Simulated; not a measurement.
# Ga4Br4Te4, a composed functional: a self-consistent calculation at fixed positions

Program: an electronic-structure code (development build), plane waves with its own PAW datasets. The cell is a known structure type with other elements put in, at an estimated volume, with no exact symmetry. It was generated, and needn't be a real material.

## Input

Lengths are in Å, energies in eV and positions fractional. Keys for the starting density, mixing and convergence are left out.

```yaml
crystal:
  lattice:
    - [6.0362763, 0.00344874, -0.11946726]
    - [0.00852491, 14.59861989, 0.21071875]
    - [-0.08333334, 0.05946038, 4.21256767]
  atoms:
    - { symbol: Ga, position: [0.0215, 0.315674, 0.015568] }
    - { symbol: Ga, position: [0.988506, 0.685447, 0.979991] }
    - { symbol: Ga, position: [0.530324, 0.189138, 0.490789] }
    - { symbol: Ga, position: [0.482107, 0.815981, 0.519082] }
    - { symbol: Br, position: [0.273509, 0.427761, 0.997196] }
    - { symbol: Br, position: [0.741374, 0.568708, 0.98181] }
    - { symbol: Br, position: [0.76084, 0.073728, 0.492728] }
    - { symbol: Br, position: [0.237751, 0.927748, 0.499102] }
    - { symbol: Te, position: [0.240148, 0.154174, 0.9843] }
    - { symbol: Te, position: [0.752581, 0.849349, 0.002937] }
    - { symbol: Te, position: [0.739519, 0.346411, 0.503316] }
    - { symbol: Te, position: [0.258942, 0.655641, 0.526983] }
kpoints:
  mp_grid: { grid: [3, 2, 4], shift: [0.0, 0.5, 0.0] }
magnetization:
  spin_polarized: false
scf:
  occupations: { method: fermi_dirac }
  lower_state_search: "off"
hamiltonian:
  pseudopotentials: { kind: paw }
  xc: { exchange: pbe, correlation: pbe }
basis:
  ecutwfc: 420
```

## Result

- Free energy: -54190.7432 eV per cell, -4515.8953 eV per atom (its zero depends on the PAW datasets)
- Energy extrapolated to zero smearing: -54190.7431 eV per cell
- Valence electrons: 144
- k-points at the start of the run: 12
- Spin: not polarised

Electrons near each atom are the smooth valence density's integral over a sphere (radii in Å: Ga 1.40, Br 1.40, Te 1.40). The spheres may overlap, only waves up to 11 Å⁻¹ are summed, and the values aren't ionic charges.

| Atom | Electrons |
|---|---|
| Ga 1 | 12.08 |
| Ga 2 | 12.06 |
| Ga 3 | 12.15 |
| Ga 4 | 12.17 |
| Br 5 | 6.16 |
| Br 6 | 6.13 |
| Br 7 | 6.20 |
| Br 8 | 6.19 |
| Te 9 | 14.06 |
| Te 10 | 14.09 |
| Te 11 | 14.12 |
| Te 12 | 14.11 |

Long-wave Fourier components of the smooth valence density, as its integral over the cell times exp(-iG·r), in electrons:

| h k l | d, Å | Re | Im |
|---|---|---|---|
| 0 1 0 | 14.594 | 0.01 | -0.41 |
| 0 2 0 | 7.297 | -38.1 | 1.09 |
| 1 0 0 | 6.033 | -0.78 | 0.22 |
| 1 1 0 | 5.579 | -13.2 | 0.52 |
| 1 -1 0 | 5.571 | -15.8 | 0.61 |
| 0 3 0 | 4.865 | 0.03 | 1.00 |
| 1 2 0 | 4.654 | -27.1 | -0.77 |
| 1 -2 0 | 4.645 | 27.6 | 2.22 |
| 0 0 1 | 4.209 | 0.04 | 4.49 |
| 0 1 1 | 4.075 | -9.59 | -1.19 |
| 0 1 -1 | 4.014 | -0.79 | 1.30 |
| 1 3 0 | 3.791 | 34.1 | -2.27 |
| 1 -3 0 | 3.783 | 36.5 | -0.83 |
| 0 2 1 | 3.692 | 4.20 | -1.64 |

This state isn't known to be the ground state.
